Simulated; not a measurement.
# YbKS2, r2SCAN: a self-consistent calculation at fixed positions

Program: an electronic-structure code (development build), plane waves with its own PAW datasets. The cell is a known structure type with other elements put in, at an estimated volume. It was generated, and needn't be a real material.

## Input

Lengths are in Å, energies in eV and positions fractional. Keys for the starting density, mixing and convergence are left out.

```yaml
crystal:
  lattice:
    - [3.928884, 0.0, 0.0]
    - [-1.964442, 3.402515, 0.0]
    - [-1.964442, 1.134172, 6.973388]
  atoms:
    - { symbol: Yb, position: [0.5, 0.5, 0.5] }
    - { symbol: K, position: [0.0, 0.0, 0.0] }
    - { symbol: S, position: [0.23536, 0.76464, 0.70608] }
    - { symbol: S, position: [0.76464, 0.23536, 0.29392] }
kpoints:
  mp_grid: { grid: [5, 5, 3], shift: [0.0, 0.0, 0.5] }
magnetization:
  spin_polarized: false
scf:
  occupations: { method: fermi_dirac }
  lower_state_search: standard
hamiltonian:
  pseudopotentials: { kind: paw }
  xc: r2scan
basis:
  ecutwfc: 500
```

## Result

- Free energy: -17167.4367 eV per cell, -4291.8592 eV per atom (its zero depends on the PAW datasets)
- Energy extrapolated to zero smearing: -17167.3425 eV per cell
- Valence electrons: 45
- k-points at the start of the run: 24
- Spin: not polarised

Electrons near each atom are the smooth valence density's integral over a sphere (radii in Å: Yb 1.40, K 1.40, S 1.32). The spheres may overlap, only waves up to 11 Å⁻¹ are summed, and the values aren't ionic charges.

| Atom | Electrons |
|---|---|
| Yb 1 | 22.04 |
| K 2 | 7.90 |
| S 3 | 5.44 |
| S 4 | 5.44 |

Long-wave Fourier components of the smooth valence density, as its integral over the cell times exp(-iG·r), in electrons:

| h k l | d, Å | Re | Im |
|---|---|---|---|
| 0 0 1 | 6.973 | -17.0 | 0.00 |
| 0 0 2 | 3.487 | 17.7 | 0.00 |
| 0 1 0 | 3.358 | -11.2 | 0.00 |
| 1 0 0 | 3.358 | -11.2 | 0.00 |
| 1 -1 -1 | 3.358 | -11.2 | 0.00 |
| 0 1 1 | 3.236 | 16.5 | 0.00 |
| 1 0 -1 | 3.236 | 16.5 | 0.00 |
| 1 -1 0 | 3.236 | 16.5 | 0.00 |
| 0 1 -1 | 2.852 | 25.3 | 0.00 |
| 1 0 1 | 2.852 | 25.3 | 0.00 |
| 1 -1 -2 | 2.852 | 25.3 | 0.00 |
| 0 1 2 | 2.640 | -8.78 | 0.00 |
| 1 0 -2 | 2.640 | -8.78 | 0.00 |
| 1 -1 1 | 2.640 | -8.78 | 0.00 |

This state isn't known to be the ground state.
